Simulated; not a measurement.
# Sm2Ru5Ga9, r2SCAN: a self-consistent calculation at fixed positions

Program: an electronic-structure code (development build), plane waves with its own PAW datasets. The cell is strained, with displaced atoms. It was generated, and needn't be a real material.

## Input

Lengths are in Å, energies in eV and positions fractional. Keys for the starting density, mixing and convergence are left out.

```yaml
crystal:
  lattice:
    - [-0.00438, 6.200786, 0.001897]
    - [6.197548, -0.00438, -0.001031]
    - [3.097715, 3.096123, -6.794786]
  atoms:
    - { symbol: Sm, position: [0.494736, 0.998295, 0.995861] }
    - { symbol: Sm, position: [0.99223, 0.514249, 0.992054] }
    - { symbol: Ru, position: [0.184994, 0.175335, 0.663715] }
    - { symbol: Ru, position: [0.820524, 0.786991, 0.389928] }
    - { symbol: Ru, position: [0.715258, 0.233624, 0.519029] }
    - { symbol: Ru, position: [0.251453, 0.787973, 0.487872] }
    - { symbol: Ru, position: [0.487495, 0.519562, 0.991759] }
    - { symbol: Ga, position: [0.439302, 0.418176, 0.700248] }
    - { symbol: Ga, position: [0.42392, 0.838108, 0.70619] }
    - { symbol: Ga, position: [0.855078, 0.888117, 0.684376] }
    - { symbol: Ga, position: [0.888456, 0.437346, 0.690759] }
    - { symbol: Ga, position: [0.5359, 0.109085, 0.332115] }
    - { symbol: Ga, position: [0.566414, 0.549247, 0.3327] }
    - { symbol: Ga, position: [0.159109, 0.542406, 0.307745] }
    - { symbol: Ga, position: [0.147597, 0.129238, 0.302687] }
    - { symbol: Ga, position: [0.006047, 0.965212, 0.018595] }
kpoints:
  mp_grid: { grid: [3, 3, 3], shift: [0.0, 0.0, 0.0] }
magnetization:
  spin_polarized: false
scf:
  occupations: { method: fermi_dirac }
  lower_state_search: standard
hamiltonian:
  pseudopotentials: { kind: paw }
  xc: r2scan
basis:
  ecutwfc: 500
```

## Result

- Free energy: -80078.6035 eV per cell, -5004.9127 eV per atom (its zero depends on the PAW datasets)
- Energy extrapolated to zero smearing: -80078.3704 eV per cell
- Valence electrons: 229
- k-points at the start of the run: 14
- Spin: not polarised

Electrons near each atom are the smooth valence density's integral over a sphere (radii in Å: Sm 1.40, Ru 1.40, Ga 1.40). The spheres may overlap, only waves up to 11 Å⁻¹ are summed, and the values aren't ionic charges.

| Atom | Electrons |
|---|---|
| Sm 1 | 13.80 |
| Sm 2 | 13.78 |
| Ru 3 | 15.29 |
| Ru 4 | 15.22 |
| Ru 5 | 15.43 |
| Ru 6 | 15.53 |
| Ru 7 | 15.09 |
| Ga 8 | 12.54 |
| Ga 9 | 12.55 |
| Ga 10 | 12.41 |
| Ga 11 | 12.28 |
| Ga 12 | 12.54 |
| Ga 13 | 12.45 |
| Ga 14 | 12.29 |
| Ga 15 | 12.46 |
| Ga 16 | 12.15 |

Long-wave Fourier components of the smooth valence density, as its integral over the cell times exp(-iG·r), in electrons:

| h k l | d, Å | Re | Im |
|---|---|---|---|
| 0 0 1 | 6.795 | -29.2 | 5.93 |
| 1 0 0 | 5.643 | -7.73 | -6.59 |
| 1 0 1 | 5.640 | -1.76 | -4.73 |
| 0 1 1 | 5.640 | -1.85 | 2.96 |
| 0 1 0 | 5.638 | 0.59 | 4.37 |
| 1 -1 0 | 4.387 | 5.13 | -6.72 |
| 1 1 1 | 4.380 | 3.63 | 0.54 |
| 1 -1 -1 | 3.687 | 9.66 | 5.48 |
| 1 -1 1 | 3.684 | 2.21 | 2.99 |
| 1 1 0 | 3.682 | 3.54 | 0.31 |
| 1 1 2 | 3.681 | 12.2 | 1.70 |
| 1 0 -1 | 3.659 | 2.61 | -4.00 |
| 0 1 2 | 3.658 | -7.57 | 5.42 |
| 1 0 2 | 3.657 | -3.37 | 1.24 |

This state isn't known to be the ground state.
